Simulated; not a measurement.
# Ge4Ce2, PBE: a self-consistent calculation at fixed positions

Program: an electronic-structure code (development build), plane waves with its own PAW datasets. The cell is strained, with displaced atoms. It was generated, and needn't be a real material.

## Input

Lengths are in Å, energies in eV and positions fractional. Keys for the starting density, mixing and convergence are left out.

```yaml
crystal:
  lattice:
    - [0.02087, 4.325221, 0.006346]
    - [4.245656, 0.02087, 0.069176]
    - [2.016748, 2.162357, -7.127699]
  atoms:
    - { symbol: Ge, position: [0.46435, 0.390413, 0.162366] }
    - { symbol: Ge, position: [0.175496, 0.666657, 0.696431] }
    - { symbol: Ge, position: [0.3094, 0.856908, 0.342986] }
    - { symbol: Ge, position: [0.60708, 0.541607, 0.818756] }
    - { symbol: Ce, position: [0.026959, 0.993518, 0.006151] }
    - { symbol: Ce, position: [0.654212, 0.239058, 0.522704] }
kpoints:
  mp_grid: { grid: [4, 5, 3], shift: [0.5, 0.0, 0.5] }
magnetization:
  spin_polarized: false
scf:
  occupations: { method: fermi_dirac }
  lower_state_search: "off"
hamiltonian:
  pseudopotentials: { kind: paw }
  xc: pbe
basis:
  ecutwfc: 420
```

## Result

- Free energy: -30333.7712 eV per cell, -5055.6285 eV per atom (its zero depends on the PAW datasets)
- Energy extrapolated to zero smearing: -30333.5791 eV per cell
- Valence electrons: 80
- k-points at the start of the run: 30
- Spin: not polarised

Electrons near each atom are the smooth valence density's integral over a sphere (radii in Å: Ge 1.40, Ce 1.40). The spheres may overlap, only waves up to 11 Å⁻¹ are summed, and the values aren't ionic charges.

| Atom | Electrons |
|---|---|
| Ge 1 | 13.16 |
| Ge 2 | 13.31 |
| Ge 3 | 13.15 |
| Ge 4 | 13.32 |
| Ce 5 | 9.34 |
| Ce 6 | 9.40 |

Long-wave Fourier components of the smooth valence density, as the integral over the cell of the density times exp(-iG·r), in electrons:

| h k l | d, Å | Re | Im |
|---|---|---|---|
| 0 0 1 | 7.163 | 0.87 | 3.20 |
| 1 0 0 | 4.144 | -16.0 | -11.5 |
| 1 0 1 | 4.137 | -6.61 | 12.6 |
| 0 1 0 | 4.106 | -10.7 | 7.65 |
| 0 1 1 | 4.033 | -14.2 | -17.3 |
| 0 0 2 | 3.581 | -12.7 | -0.39 |
| 0 1 -1 | 3.225 | 3.51 | 8.07 |
| 1 0 -1 | 3.210 | 7.54 | -3.33 |
| 1 0 2 | 3.201 | 6.94 | 7.73 |
| 0 1 2 | 3.122 | 5.51 | -5.07 |
| 1 1 1 | 3.044 | 0.62 | 0.71 |
| 1 -1 0 | 3.015 | -0.87 | -13.9 |
| 1 1 0 | 2.827 | 28.3 | 1.64 |
| 1 -1 1 | 2.800 | 20.4 | -2.53 |

This state isn't known to be the ground state. Spin polarisation was switched off, and a magnetic state may lie much lower.
